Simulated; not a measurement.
# Si4Cu4V5, r2SCAN: a self-consistent calculation at fixed positions

Program: an electronic-structure code (development build), plane waves with its own PAW datasets. The cell is a known structure type with other elements put in, then strained and with its atoms displaced. It was generated, and needn't be a real material.

## Input

Lengths are in Å, energies in eV and positions fractional. Keys for the starting density, mixing and convergence are left out.

```yaml
crystal:
  lattice:
    - [-0.00351, 0.006634, 3.532418]
    - [4.983944, -4.986164, 1.751852]
    - [4.985906, 4.984615, -1.761788]
  atoms:
    - { symbol: Si, position: [0.311776, 0.18496, 0.712518] }
    - { symbol: Si, position: [0.407961, 0.304658, 0.193693] }
    - { symbol: Si, position: [0.721888, 0.802221, 0.324196] }
    - { symbol: Si, position: [0.608819, 0.668349, 0.810675] }
    - { symbol: Cu, position: [0.404165, 0.684243, 0.476025] }
    - { symbol: Cu, position: [0.153781, 0.519804, 0.680062] }
    - { symbol: Cu, position: [0.643415, 0.302398, 0.502961] }
    - { symbol: Cu, position: [0.914602, 0.489396, 0.325078] }
    - { symbol: V, position: [0.149432, 0.079846, 0.360438] }
    - { symbol: V, position: [0.172837, 0.682502, 0.042173] }
    - { symbol: V, position: [0.872771, 0.953308, 0.696841] }
    - { symbol: V, position: [0.805411, 0.346839, 0.919629] }
    - { symbol: V, position: [0.457276, 0.990591, 0.999529] }
kpoints:
  mp_grid: { grid: [5, 3, 3], shift: [0.0, 0.5, 0.5] }
magnetization:
  spin_polarized: false
scf:
  occupations: { method: fermi_dirac }
  lower_state_search: "off"
hamiltonian:
  pseudopotentials: { kind: paw }
  xc: r2scan
basis:
  ecutwfc: 500
```

## Result

- Free energy: -43668.5330 eV per cell, -3359.1179 eV per atom (its zero depends on the PAW datasets)
- Energy extrapolated to zero smearing: -43668.4206 eV per cell
- Valence electrons: 157
- k-points at the start of the run: 23
- Spin: not polarised

Electrons near each atom are the smooth valence density's integral over a sphere (radii in Å: Si 1.40, Cu 1.40, V 1.40). The spheres may overlap, only waves up to 11 Å⁻¹ are summed, and the values aren't ionic charges.

| Atom | Electrons |
|---|---|
| Si 1 | 3.96 |
| Si 2 | 3.77 |
| Si 3 | 3.90 |
| Si 4 | 4.07 |
| Cu 5 | 19.19 |
| Cu 6 | 19.20 |
| Cu 7 | 19.15 |
| Cu 8 | 19.15 |
| V 9 | 12.10 |
| V 10 | 12.17 |
| V 11 | 12.19 |
| V 12 | 12.20 |
| V 13 | 12.16 |

Long-wave Fourier components of the smooth valence density, as its integral over the cell times exp(-iG·r), in electrons:

| h k l | d, Å | Re | Im |
|---|---|---|---|
| 0 1 0 | 7.053 | -27.2 | -0.14 |
| 0 0 1 | 7.051 | -29.3 | 2.89 |
| 0 1 -1 | 4.989 | 17.7 | 3.12 |
| 0 1 1 | 4.985 | 17.3 | 5.89 |
| 0 2 0 | 3.527 | 15.9 | -4.15 |
| 0 0 2 | 3.526 | 19.9 | 12.0 |
| 1 0 0 | 3.334 | 6.73 | -3.90 |
| 1 0 -1 | 3.332 | 4.41 | -1.84 |
| 1 1 0 | 3.328 | 11.7 | -2.02 |
| 1 1 -1 | 3.326 | 8.94 | -5.66 |
| 0 2 -1 | 3.155 | 13.2 | 2.17 |
| 0 1 -2 | 3.155 | -7.39 | 3.51 |
| 0 2 1 | 3.153 | -4.92 | 12.0 |
| 0 1 2 | 3.153 | 13.0 | -1.21 |

This state isn't known to be the ground state.
